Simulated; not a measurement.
# FeO3La, r2SCAN +U: a self-consistent calculation at fixed positions

Program: an electronic-structure code (development build), plane waves with its own PAW datasets. The cell is a slab in vacuum. It was generated, and needn't be a real material.

## Input

Lengths are in Å, energies in eV and positions fractional. Keys for the starting density, mixing and convergence are left out.

```yaml
crystal:
  lattice:
    - [3.833365, 0.0, 0.0]
    - [0.015939, -3.843307, 0.0]
    - [0.0, 0.0, 18.97875565]
  atoms:
    - { symbol: Fe, position: [0.489947, 0.506191, 0.5506102] }
    - { symbol: O, position: [0.014161, 0.503864, 0.55213081] }
    - { symbol: O, position: [0.488052, 0.496755, 0.448177] }
    - { symbol: O, position: [0.505875, 0.012136, 0.54942504] }
    - { symbol: La, position: [0.014994, 0.014547, 0.44786919] }
kpoints:
  mp_grid: { grid: [5, 5, 1], shift: [0.5, 0.0, 0.0] }
magnetization:
  spin_polarized: true
scf:
  occupations: { method: fermi_dirac }
hamiltonian:
  pseudopotentials: { kind: paw }
  xc: r2scan
  hubbard:
    projectors: all-electron-ortho-atomic
    sites:
      - { species: Fe, l: d, u_eff: 4.09 }
      - { species: O, l: p, u_eff: 1.85 }
efield:
  axis: 3
  dipole_correction: true
basis:
  ecutwfc: 500
```

## Result

- Free energy: -12455.0802 eV per cell, -2491.0160 eV per atom (its zero depends on the PAW datasets)
- Energy extrapolated to zero smearing: -12455.0674 eV per cell
- Valence electrons: 45
- k-points at the start of the run: 13
- Spin: collinear
- Total spin moment of the cell: about 4.7 μB

Electrons near each atom are the smooth valence density's integral over a sphere (radii in Å: Fe 1.40, O 0.95, La 1.40). The spheres may overlap, only waves up to 11 Å⁻¹ are summed, and the values aren't ionic charges. The spin moments are the program's own, from other spheres that don't overlap.

| Atom | Electrons | Spin moment, μB |
|---|---|---|
| Fe 1 | 16.15 | 3.84 |
| O 2 | 5.75 | 0.17 |
| O 3 | 5.70 | 0.10 |
| O 4 | 5.74 | 0.16 |
| La 5 | 8.02 | -0.01 |

Long-wave Fourier components of the smooth valence density, as its integral over the cell times exp(-iG·r), in electrons:

| h k l | d, Å | Re | Im |
|---|---|---|---|
| 0 0 1 | 18.979 | -42.1 | 3.43 |
| 0 0 2 | 9.489 | 34.1 | -6.75 |
| 0 0 3 | 6.326 | -22.9 | 9.53 |
| 0 0 4 | 4.745 | 10.5 | -11.3 |
| 0 1 0 | 3.843 | -12.0 | -0.41 |
| 1 0 0 | 3.833 | -12.0 | -1.98 |
| 0 0 5 | 3.796 | 1.13 | 11.9 |
| 0 1 1 | 3.767 | 11.1 | -3.49 |
| 0 1 -1 | 3.767 | 11.7 | 4.25 |
| 1 0 1 | 3.757 | 11.5 | -1.84 |
| 1 0 -1 | 3.757 | 11.4 | 5.55 |
| 0 1 2 | 3.562 | -9.06 | 6.82 |
| 0 1 -2 | 3.562 | -10.0 | -7.41 |
| 1 0 2 | 3.554 | -9.82 | 5.31 |

This state isn't known to be the ground state.
